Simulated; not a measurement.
# In5YbRh, PBE: a self-consistent calculation at fixed positions

Program: an electronic-structure code (development build), plane waves with its own PAW datasets. The cell is disordered. It was generated, and needn't be a real material.

## Input

Lengths are in Å, energies in eV and positions fractional. Keys for the starting density, mixing and convergence are left out.

```yaml
crystal:
  lattice:
    - [6.33647, 1.350006, 0.323752]
    - [0.219421, 5.655899, 0.118493]
    - [-0.27496, 0.865248, 4.575297]
  atoms:
    - { symbol: In, position: [0.942058, 0.424252, 0.128619] }
    - { symbol: Yb, position: [0.997438, 0.867724, 0.372933] }
    - { symbol: Rh, position: [0.759895, 0.325709, 0.659952] }
    - { symbol: In, position: [0.668622, 0.880199, 0.892326] }
    - { symbol: In, position: [0.481707, 0.777317, 0.420747] }
    - { symbol: In, position: [0.372148, 0.276486, 0.469875] }
    - { symbol: In, position: [0.290736, 0.592012, 0.920779] }
kpoints:
  mp_grid: { grid: [3, 4, 4], shift: [0.5, 0.5, 0.0] }
magnetization:
  spin_polarized: false
scf:
  occupations: { method: fermi_dirac }
  lower_state_search: "off"
hamiltonian:
  pseudopotentials: { kind: paw }
  xc: pbe
basis:
  ecutwfc: 420
```

## Result

- Free energy: -48186.5378 eV per cell, -6883.7911 eV per atom (its zero depends on the PAW datasets)
- Energy extrapolated to zero smearing: -48186.4543 eV per cell
- Valence electrons: 106
- k-points at the start of the run: 24
- Spin: not polarised

Electrons near each atom are the smooth valence density's integral over a sphere (radii in Å: In 1.40, Yb 1.40, Rh 1.40). The spheres may overlap, only waves up to 11 Å⁻¹ are summed, and the values aren't ionic charges.

| Atom | Electrons |
|---|---|
| In 1 | 11.64 |
| Yb 2 | 22.08 |
| Rh 3 | 16.16 |
| In 4 | 11.66 |
| In 5 | 11.73 |
| In 6 | 11.55 |
| In 7 | 11.63 |

Long-wave Fourier components of the smooth valence density, as its integral over the cell times exp(-iG·r), in electrons:

| h k l | d, Å | Re | Im |
|---|---|---|---|
| 1 0 0 | 6.285 | 5.73 | 9.15 |
| 0 1 0 | 5.373 | -3.26 | 10.6 |
| 1 1 0 | 4.694 | 9.83 | 8.15 |
| 0 0 1 | 4.566 | -16.4 | -5.38 |
| 0 1 1 | 3.889 | 0.17 | -4.23 |
| 1 0 -1 | 3.732 | 11.5 | 17.8 |
| 1 -1 0 | 3.663 | -3.62 | 3.13 |
| 1 0 1 | 3.657 | -9.41 | -15.7 |
| 1 1 1 | 3.573 | -10.2 | 1.08 |
| 0 1 -1 | 3.176 | -22.9 | 10.3 |
| 2 0 0 | 3.142 | 8.01 | 13.9 |
| 1 -1 -1 | 3.093 | -3.08 | 32.8 |
| 2 1 0 | 3.060 | 26.4 | 6.83 |
| 1 1 -1 | 3.038 | -15.2 | -5.50 |

This state isn't known to be the ground state.
